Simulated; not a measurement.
# Cu2Sc2H4, BLYP: a self-consistent calculation at fixed positions

Program: an electronic-structure code (development build), plane waves with its own PAW datasets. The cell is a known structure type with other elements put in, then strained and with its atoms displaced. It was generated, and needn't be a real material.

## Input

Lengths are in Å, energies in eV and positions fractional. Keys for the starting density, mixing and convergence are left out.

```yaml
crystal:
  lattice:
    - [3.12091, 0.015805, -0.012078]
    - [-1.546767, 2.678865, 0.0173]
    - [-0.042844, 0.046126, 11.103849]
  atoms:
    - { symbol: Cu, position: [0.331256, 0.668687, 0.25105] }
    - { symbol: Cu, position: [0.663158, 0.322089, 0.7472] }
    - { symbol: Sc, position: [0.99321, 0.001813, 0.002197] }
    - { symbol: Sc, position: [0.987321, 0.991435, 0.498317] }
    - { symbol: H, position: [0.327788, 0.660507, 0.09273] }
    - { symbol: H, position: [0.661566, 0.331285, 0.592588] }
    - { symbol: H, position: [0.337168, 0.662496, 0.408755] }
    - { symbol: H, position: [0.669984, 0.336016, 0.908488] }
kpoints:
  mp_grid: { grid: [7, 7, 2], shift: [0.5, 0.0, 0.5] }
magnetization:
  spin_polarized: false
scf:
  occupations: { method: fermi_dirac }
  lower_state_search: "off"
hamiltonian:
  pseudopotentials: { kind: paw }
  xc: blyp
basis:
  ecutwfc: 420
```

## Result

- Free energy: -17617.2385 eV per cell, -2202.1548 eV per atom (its zero depends on the PAW datasets)
- Energy extrapolated to zero smearing: -17617.1945 eV per cell
- Valence electrons: 64
- k-points at the start of the run: 49
- Spin: not polarised

Electrons near each atom are the smooth valence density's integral over a sphere (radii in Å: Cu 1.40, Sc 1.40, H 0.66). The spheres may overlap, only waves up to 11 Å⁻¹ are summed, and the values aren't ionic charges.

| Atom | Electrons |
|---|---|
| Cu 1 | 18.38 |
| Cu 2 | 18.37 |
| Sc 3 | 9.69 |
| Sc 4 | 9.71 |
| H 5 | 0.74 |
| H 6 | 0.74 |
| H 7 | 0.74 |
| H 8 | 0.73 |

Long-wave Fourier components of the smooth valence density, as its integral over the cell times exp(-iG·r), in electrons:

| h k l | d, Å | Re | Im |
|---|---|---|---|
| 0 0 1 | 11.103 | -0.45 | -0.26 |
| 0 0 2 | 5.552 | -15.3 | -0.45 |
| 0 0 3 | 3.701 | 1.15 | -0.53 |
| 0 0 4 | 2.776 | 38.3 | 0.57 |
| 1 0 0 | 2.711 | -3.87 | 0.45 |
| 1 -1 0 | 2.687 | -4.62 | 0.64 |
| 0 1 0 | 2.687 | -2.81 | -0.15 |
| 1 0 -1 | 2.635 | 25.0 | 0.22 |
| 1 0 1 | 2.632 | -24.5 | -0.88 |
| 1 -1 -1 | 2.618 | -24.1 | 0.68 |
| 0 1 1 | 2.616 | 25.4 | 0.35 |
| 0 1 -1 | 2.606 | -25.1 | -0.81 |
| 1 -1 1 | 2.605 | 24.3 | -0.14 |
| 1 0 -2 | 2.438 | 22.5 | 0.75 |

This state isn't known to be the ground state.
